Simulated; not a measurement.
# Bi4S2TeO4YCl, r2SCAN: a self-consistent calculation at fixed positions

Program: an electronic-structure code (development build), plane waves with its own PAW datasets. The cell is a stack of two films. It was generated, and needn't be a real material.

## Input

Lengths are in Å, energies in eV and positions fractional. Keys for the starting density, mixing and convergence are left out.

```yaml
crystal:
  lattice:
    - [3.974614, -0.003159, -0.001229]
    - [1.031376, -9.635993, -0.003927]
    - [-0.002466, 0.002987, 7.983695]
  atoms:
    - { symbol: Bi, position: [0.462003, 0.814618, 0.080775] }
    - { symbol: Bi, position: [0.662028, 0.457402, 0.401865] }
    - { symbol: S, position: [0.722049, 0.272491, 0.150192] }
    - { symbol: S, position: [0.371701, 0.00288, 0.320391] }
    - { symbol: Te, position: [0.033966, 0.640123, 0.196152] }
    - { symbol: O, position: [0.134732, 0.603088, 0.885182] }
    - { symbol: O, position: [0.516112, 0.682911, 0.690352] }
    - { symbol: O, position: [0.068711, 0.98682, 0.591] }
    - { symbol: O, position: [0.567022, 0.936051, 0.822819] }
    - { symbol: "Y", position: [0.099154, 0.785604, 0.780113] }
    - { symbol: Cl, position: [0.108616, 0.330107, 0.553961] }
    - { symbol: Bi, position: [0.589743, 0.475481, 0.885798] }
    - { symbol: Bi, position: [0.626596, 0.100209, 0.64895] }
kpoints:
  mp_grid: { grid: [5, 2, 3], shift: [0.0, 0.0, 0.5] }
magnetization:
  spin_polarized: false
scf:
  occupations: { method: fermi_dirac }
  lower_state_search: "off"
hamiltonian:
  pseudopotentials: { kind: paw }
  xc: r2scan
basis:
  ecutwfc: 500
```

## Result

- Free energy: -65664.6331 eV per cell, -5051.1256 eV per atom (its zero depends on the PAW datasets)
- Energy extrapolated to zero smearing: -65664.5608 eV per cell
- Valence electrons: 130
- k-points at the start of the run: 16
- Spin: not polarised

Electrons near each atom are the smooth valence density's integral over a sphere (radii in Å: Bi 1.40, S 1.32, Te 1.40, O 0.95, Y 1.40, Cl 1.28). The spheres may overlap, only waves up to 11 Å⁻¹ are summed, and the values aren't ionic charges.

| Atom | Electrons |
|---|---|
| Bi 1 | 12.91 |
| Bi 2 | 12.77 |
| S 3 | 5.09 |
| S 4 | 5.03 |
| Te 5 | 14.26 |
| O 6 | 5.82 |
| O 7 | 5.66 |
| O 8 | 5.64 |
| O 9 | 5.66 |
| Y 10 | 9.41 |
| Cl 11 | 6.34 |
| Bi 12 | 12.67 |
| Bi 13 | 12.80 |

Long-wave Fourier components of the smooth valence density, as its integral over the cell times exp(-iG·r), in electrons:

| h k l | d, Å | Re | Im |
|---|---|---|---|
| 0 1 0 | 9.635 | -11.8 | 20.5 |
| 0 0 1 | 7.984 | 4.36 | 11.3 |
| 0 1 -1 | 6.150 | -8.97 | 11.4 |
| 0 1 1 | 6.145 | -8.09 | 36.2 |
| 0 2 0 | 4.818 | 10.8 | -1.41 |
| 0 2 -1 | 4.126 | -12.7 | -2.98 |
| 0 2 1 | 4.123 | -10.4 | 8.01 |
| 0 0 2 | 3.992 | -12.6 | -6.23 |
| 1 0 0 | 3.952 | -15.0 | 6.72 |
| 1 1 0 | 3.802 | 10.5 | -1.80 |
| 0 1 -2 | 3.689 | -5.84 | 8.94 |
| 0 1 2 | 3.687 | -2.01 | -35.2 |
| 1 0 -1 | 3.542 | -4.53 | 3.78 |
| 1 0 1 | 3.541 | -6.30 | -13.3 |

This state isn't known to be the ground state.
